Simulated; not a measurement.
# O6NiHf, RPBE with spin-orbit coupling: a self-consistent calculation at fixed positions

Program: an electronic-structure code (development build), plane waves with its own PAW datasets. The cell is a known structure type with other elements put in, at an estimated volume. It was generated, and needn't be a real material.

## Input

Lengths are in Å, energies in eV and positions fractional. Keys for the starting density, mixing and convergence are left out.

```yaml
crystal:
  lattice:
    - [0.0, 3.699975, 3.699975]
    - [3.699975, 0.0, 3.699975]
    - [3.699975, 3.699975, 0.0]
  atoms:
    - { symbol: O, position: [0.24491, 0.24491, 0.75509] }
    - { symbol: O, position: [0.75509, 0.75509, 0.24491] }
    - { symbol: O, position: [0.75509, 0.24491, 0.24491] }
    - { symbol: O, position: [0.24491, 0.75509, 0.75509] }
    - { symbol: O, position: [0.24491, 0.75509, 0.24491] }
    - { symbol: O, position: [0.75509, 0.24491, 0.75509] }
    - { symbol: Ni, position: [0.5, 0.5, 0.5], spin: 2, spin_axis: [0.0, 0.70711, 0.70711] }
    - { symbol: Hf, position: [0.0, 0.0, 0.0] }
kpoints:
  mp_grid: { grid: [4, 4, 4], shift: [0.0, 0.0, 0.0] }
magnetization:
  noncollinear: true
  spin_orbit: true
scf:
  occupations: { method: fermi_dirac }
hamiltonian:
  pseudopotentials: { kind: paw_fr }
  xc: rpbe
basis:
  ecutwfc: 420
```

## Result

- Free energy: -25000.0630 eV per cell, -3125.0079 eV per atom (its zero depends on the PAW datasets)
- Energy extrapolated to zero smearing: -24999.9641 eV per cell
- Valence electrons: 80
- k-points at the start of the run: 18
- Spin: spinor wavefunctions
- Total spin moment of the cell: about (0.0, 2.9, 2.9) μB

Electrons near each atom are the smooth valence density's integral over a sphere (radii in Å: O 0.95, Ni 1.38, Hf 1.40). The spheres may overlap, only waves up to 11 Å⁻¹ are summed, and the values aren't ionic charges. The spin moments are the program's own, under a smooth weight round each atom that overlaps its neighbours', so an atom can show some of a neighbour's spin and they needn't add up to the total.

| Atom | Electrons | Spin moment (x, y, z), μB |
|---|---|---|
| O 1 | 5.65 | 0.00, 0.43, 0.43 |
| O 2 | 5.65 | 0.00, 0.43, 0.43 |
| O 3 | 5.65 | 0.00, 0.43, 0.43 |
| O 4 | 5.65 | 0.00, 0.43, 0.43 |
| O 5 | 5.65 | 0.00, 0.43, 0.43 |
| O 6 | 5.65 | 0.00, 0.43, 0.43 |
| Ni 7 | 18.69 | 0.00, 0.31, 0.31 |
| Hf 8 | 26.89 | 0.00, 0.12, 0.12 |

Long-wave Fourier components of the smooth valence density, as its integral over the cell times exp(-iG·r), in electrons:

| h k l | d, Å | Re | Im |
|---|---|---|---|
| 0 0 1 | 4.272 | 6.67 | 0.00 |
| 0 1 0 | 4.272 | 6.67 | 0.00 |
| 1 0 0 | 4.272 | 6.67 | 0.00 |
| 1 1 1 | 4.272 | 6.67 | 0.00 |
| 0 1 1 | 3.700 | 43.8 | 0.00 |
| 1 0 1 | 3.700 | 43.8 | 0.00 |
| 1 1 0 | 3.700 | 43.8 | 0.00 |
| 0 1 -1 | 2.616 | 20.3 | 0.00 |
| 1 0 -1 | 2.616 | 20.3 | 0.00 |
| 1 1 2 | 2.616 | 20.3 | 0.00 |
| 1 2 1 | 2.616 | 20.3 | 0.00 |
| 1 -1 0 | 2.616 | 20.3 | 0.00 |
| 2 1 1 | 2.616 | 20.3 | 0.00 |
| 0 1 2 | 2.231 | 2.28 | 0.00 |

This state isn't known to be the ground state.
